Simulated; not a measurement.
# Ag2CdMgRb2ReF6, a composed functional +U: a self-consistent calculation at fixed positions

Program: an electronic-structure code (development build), plane waves with its own PAW datasets. The cell is a stack of two films. It was generated, and needn't be a real material.

## Input

Lengths are in Å, energies in eV and positions fractional. Keys for the starting density, mixing and convergence are left out.

```yaml
crystal:
  lattice:
    - [5.412361, 0.047914, -0.033158]
    - [2.747675, 4.835912, 0.049541]
    - [-0.061029, 0.140526, 9.838664]
  atoms:
    - { symbol: Ag, position: [0.600907, 0.429226, 0.111913] }
    - { symbol: Ag, position: [0.255635, 0.099418, 0.266087] }
    - { symbol: Cd, position: [0.265998, 0.094155, 0.042363] }
    - { symbol: Mg, position: [0.925865, 0.752212, 0.191592] }
    - { symbol: Rb, position: [0.295736, 0.324008, 0.791255] }
    - { symbol: Rb, position: [0.621667, 0.681418, 0.487982] }
    - { symbol: Re, position: [0.959375, 0.000346, 0.636251] }
    - { symbol: F, position: [0.084761, 0.144207, 0.515536] }
    - { symbol: F, position: [0.824028, 0.274385, 0.765021] }
    - { symbol: F, position: [0.809019, 0.87113, 0.766562] }
    - { symbol: F, position: [0.090999, 0.73033, 0.516905] }
    - { symbol: F, position: [0.224371, 0.870288, 0.768985] }
    - { symbol: F, position: [0.693246, 0.13527, 0.514213] }
kpoints:
  mp_grid: { grid: [4, 4, 2], shift: [0.5, 0.0, 0.5] }
magnetization:
  spin_polarized: false
scf:
  occupations: { method: fermi_dirac }
  lower_state_search: "off"
hamiltonian:
  pseudopotentials: { kind: paw }
  xc: { exchange: r2scan, correlation: pbesol }
  hubbard:
    projectors: atomic
    sites: [{ species: Re, l: d, u: 2.97, j: 0.45 }]
basis:
  ecutwfc: 500
```

## Result

- Free energy: -47754.3034 eV per cell, -3673.4080 eV per atom (its zero depends on the PAW datasets)
- Energy extrapolated to zero smearing: -47754.2008 eV per cell
- Valence electrons: 143
- k-points at the start of the run: 16
- Spin: not polarised

Electrons near each atom are the smooth valence density's integral over a sphere (radii in Å: Ag 1.40, Cd 1.40, Mg 1.40, Rb 1.40, Re 1.40, F 0.96). The spheres may overlap, only waves up to 11 Å⁻¹ are summed, and the values aren't ionic charges.

| Atom | Electrons |
|---|---|
| Ag 1 | 17.88 |
| Ag 2 | 18.22 |
| Cd 3 | 18.95 |
| Mg 4 | 8.65 |
| Rb 5 | 7.53 |
| Rb 6 | 7.52 |
| Re 7 | 16.47 |
| F 8 | 6.94 |
| F 9 | 6.86 |
| F 10 | 6.86 |
| F 11 | 6.92 |
| F 12 | 6.89 |
| F 13 | 6.96 |

Eigenvalues of the Hubbard occupation matrices (for one spin):

- Re 7 5d: 0.44 0.57 0.58 0.63 0.97

Long-wave Fourier components of the smooth valence density, as its integral over the cell times exp(-iG·r), in electrons:

| h k l | d, Å | Re | Im |
|---|---|---|---|
| 0 0 1 | 9.835 | 0.53 | -3.53 |
| 0 0 2 | 4.918 | -5.77 | -33.9 |
| 0 1 0 | 4.810 | 33.6 | -17.8 |
| 1 1 0 | 4.753 | 10.3 | -16.3 |
| 1 0 0 | 4.681 | 11.7 | -13.5 |
| 0 1 1 | 4.370 | -15.7 | -6.08 |
| 1 1 1 | 4.284 | -26.1 | 6.88 |
| 1 1 -1 | 4.274 | 5.47 | -28.3 |
| 0 1 -1 | 4.274 | -5.12 | -19.7 |
| 1 0 -1 | 4.268 | -7.37 | -27.6 |
| 1 0 1 | 4.187 | -30.7 | 3.95 |
| 0 1 2 | 3.488 | -7.68 | -4.84 |
| 1 0 -2 | 3.433 | -17.5 | 4.59 |
| 1 1 2 | 3.422 | 5.04 | -24.7 |

This state isn't known to be the ground state.
